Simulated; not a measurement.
# B4Pd2Sr2, PBE: a self-consistent calculation at fixed positions

Program: an electronic-structure code (development build), plane waves with its own PAW datasets. The cell is a known structure type with other elements put in, at an estimated volume. It was generated, and needn't be a real material.

## Input

Lengths are in Å, energies in eV and positions fractional. Keys for the starting density, mixing and convergence are left out.

```yaml
crystal:
  lattice:
    - [3.772322, 0.0, 0.0]
    - [1.886161, -4.618074, 0.0]
    - [0.0, 0.0, -6.836495]
  atoms:
    - { symbol: B, position: [0.14675, 0.7065, 0.44842] }
    - { symbol: B, position: [0.85325, 0.2935, 0.94842] }
    - { symbol: B, position: [0.85325, 0.2935, 0.55158] }
    - { symbol: B, position: [0.14675, 0.7065, 0.05158] }
    - { symbol: Pd, position: [0.28169, 0.43662, 0.75] }
    - { symbol: Pd, position: [0.71831, 0.56338, 0.25] }
    - { symbol: Sr, position: [0.43484, 0.13032, 0.25] }
    - { symbol: Sr, position: [0.56516, 0.86968, 0.75] }
kpoints:
  mp_grid: { grid: [5, 4, 3], shift: [0.0, 0.0, 0.0] }
magnetization:
  spin_polarized: false
scf:
  occupations: { method: cold, width: 0.1298 }
  lower_state_search: "off"
hamiltonian:
  pseudopotentials: { kind: paw }
  xc: pbe
basis:
  ecutwfc: 420
```

## Result

- Free energy: -21652.2536 eV per cell, -2706.5317 eV per atom (its zero depends on the PAW datasets)
- Energy extrapolated to zero smearing: -21652.2511 eV per cell
- Valence electrons: 68
- k-points at the start of the run: 22
- Spin: not polarised

Electrons near each atom are the smooth valence density's integral over a sphere (radii in Å: B 1.15, Pd 1.40, Sr 1.40). The spheres may overlap, only waves up to 11 Å⁻¹ are summed, and the values aren't ionic charges.

| Atom | Electrons |
|---|---|
| B 1 | 2.36 |
| B 2 | 2.36 |
| B 3 | 2.36 |
| B 4 | 2.36 |
| Pd 5 | 17.55 |
| Pd 6 | 17.55 |
| Sr 7 | 8.33 |
| Sr 8 | 8.33 |

Long-wave Fourier components of the smooth valence density, as its integral over the cell times exp(-iG·r), in electrons:

| h k l | d, Å | Re | Im |
|---|---|---|---|
| 0 1 0 | 4.618 | -20.2 | 0.00 |
| 0 1 1 | 3.827 | 4.02 | 0.00 |
| 0 1 -1 | 3.827 | -4.02 | 0.00 |
| 1 0 0 | 3.492 | -11.2 | 0.00 |
| 1 1 0 | 3.492 | -11.2 | 0.00 |
| 0 0 2 | 3.418 | -31.2 | 0.00 |
| 1 0 1 | 3.110 | 18.2 | 0.00 |
| 1 0 -1 | 3.110 | -18.2 | 0.00 |
| 1 1 1 | 3.110 | -18.2 | 0.00 |
| 1 1 -1 | 3.110 | 18.2 | 0.00 |
| 0 1 2 | 2.748 | 13.3 | 0.00 |
| 0 1 -2 | 2.748 | 13.3 | 0.00 |
| 1 0 2 | 2.443 | 11.8 | 0.00 |
| 1 0 -2 | 2.443 | 11.8 | 0.00 |

This state isn't known to be the ground state.
